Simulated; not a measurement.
# Mg, PBE: a self-consistent calculation at fixed positions

Program: an electronic-structure code (development build), plane waves with its own PAW datasets. The system is an isolated atom, molecule or cluster in a periodic box.

## Input

Lengths are in Å, energies in eV and positions fractional. Keys for the starting density, mixing and convergence are left out.

```yaml
crystal:
  lattice:
    - [9.041208, 0.0, 0.0]
    - [0.0, 8.16446, 0.0]
    - [0.0, 0.0, 7.714612]
  atoms:
    - { symbol: Mg, position: [0.320163, 0.323693, 0.93948] }
kpoints:
  mp_grid: { grid: [1, 1, 1], shift: [0.0, 0.0, 0.0] }
magnetization:
  spin_polarized: false
scf:
  occupations: { method: fermi_dirac }
  lower_state_search: "off"
hamiltonian:
  pseudopotentials: { kind: paw }
  xc: pbe
basis:
  ecutwfc: 420
```

## Result

- Free energy: -1922.3690 eV per cell, -1922.3690 eV per atom (its zero depends on the PAW datasets)
- Energy extrapolated to zero smearing: -1922.3690 eV per cell
- Valence electrons: 10
- k-points at the start of the run: 1
- Spin: not polarised

Electrons near each atom are the smooth valence density's integral over a sphere (radii in Å: Mg 1.40). The spheres may overlap, only waves up to 11 Å⁻¹ are summed, and the values aren't ionic charges.

| Atom | Electrons |
|---|---|
| Mg 1 | 8.70 |

Long-wave Fourier components of the smooth valence density, as its integral over the cell times exp(-iG·r), in electrons:

| h k l | d, Å | Re | Im |
|---|---|---|---|
| 1 0 0 | 9.041 | -4.02 | -8.51 |
| 0 1 0 | 8.165 | -4.15 | -8.30 |
| 0 0 1 | 7.715 | 8.55 | 3.41 |
| 1 1 0 | 6.059 | -5.46 | 6.94 |
| 1 -1 0 | 6.059 | 8.83 | 0.20 |
| 1 0 1 | 5.869 | -0.53 | -8.75 |
| 1 0 -1 | 5.869 | -6.42 | -5.97 |
| 0 1 1 | 5.607 | -0.72 | -8.65 |
| 0 1 -1 | 5.607 | -6.48 | -5.77 |
| 1 1 1 | 4.765 | -7.21 | 4.17 |
| 1 1 -1 | 4.765 | -2.36 | 7.99 |
| 1 -1 1 | 4.765 | 7.66 | 3.26 |
| 1 -1 -1 | 4.765 | 7.80 | -2.92 |
| 2 0 0 | 4.521 | -5.23 | 6.35 |

This state isn't known to be the ground state.
